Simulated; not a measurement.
# Bi2Se2Te, LDA: a self-consistent calculation at fixed positions

Program: an electronic-structure code (development build), plane waves with its own PAW datasets. The cell is strained, with displaced atoms. It was generated, and needn't be a real material.

## Input

Lengths are in Å, energies in eV and positions fractional. Keys for the starting density, mixing and convergence are left out.

```yaml
crystal:
  lattice:
    - [4.088087, 0.012398, -0.012449]
    - [-2.033307, 3.506376, -0.003595]
    - [-2.069369, 1.138333, 9.452117]
  atoms:
    - { symbol: Bi, position: [0.464374, 0.62984, 0.209027] }
    - { symbol: Bi, position: [0.617454, 0.393854, 0.797302] }
    - { symbol: Se, position: [0.220073, 0.77608, 0.649753] }
    - { symbol: Se, position: [0.767915, 0.191897, 0.364198] }
    - { symbol: Te, position: [0.037608, 0.992935, 0.000197] }
kpoints:
  mp_grid: { grid: [5, 5, 2], shift: [0.0, 0.0, 0.0] }
magnetization:
  spin_polarized: false
scf:
  occupations: { method: fermi_dirac }
  lower_state_search: "off"
hamiltonian:
  pseudopotentials: { kind: paw }
  xc: lda
basis:
  ecutwfc: 420
```

## Result

- Free energy: -41766.2177 eV per cell, -8353.2435 eV per atom (its zero depends on the PAW datasets)
- Energy extrapolated to zero smearing: -41766.2157 eV per cell
- Valence electrons: 78
- k-points at the start of the run: 26
- Spin: not polarised

Electrons near each atom are the smooth valence density's integral over a sphere (radii in Å: Bi 1.40, Se 1.40, Te 1.40). The spheres may overlap, only waves up to 11 Å⁻¹ are summed, and the values aren't ionic charges.

| Atom | Electrons |
|---|---|
| Bi 1 | 12.85 |
| Bi 2 | 12.84 |
| Se 3 | 15.02 |
| Se 4 | 15.01 |
| Te 5 | 14.26 |

Long-wave Fourier components of the smooth valence density, as its integral over the cell times exp(-iG·r), in electrons:

| h k l | d, Å | Re | Im |
|---|---|---|---|
| 0 0 1 | 9.449 | 3.50 | 0.66 |
| 0 0 2 | 4.724 | -12.2 | 1.25 |
| 1 0 0 | 3.512 | -1.70 | 1.70 |
| 1 -1 -1 | 3.498 | 1.77 | -0.67 |
| 0 1 0 | 3.488 | 3.43 | 2.07 |
| 1 0 -1 | 3.443 | -6.67 | -4.94 |
| 1 -1 0 | 3.418 | -5.54 | -2.63 |
| 0 1 1 | 3.405 | -3.29 | -1.52 |
| 1 0 1 | 3.159 | 13.9 | 0.74 |
| 1 -1 -2 | 3.159 | 9.99 | -0.50 |
| 0 1 -1 | 3.154 | 8.92 | 3.14 |
| 0 0 3 | 3.150 | 17.6 | -1.96 |
| 1 0 -2 | 3.015 | 44.8 | -3.03 |
| 1 -1 1 | 2.990 | 43.5 | -7.80 |

This state isn't known to be the ground state.
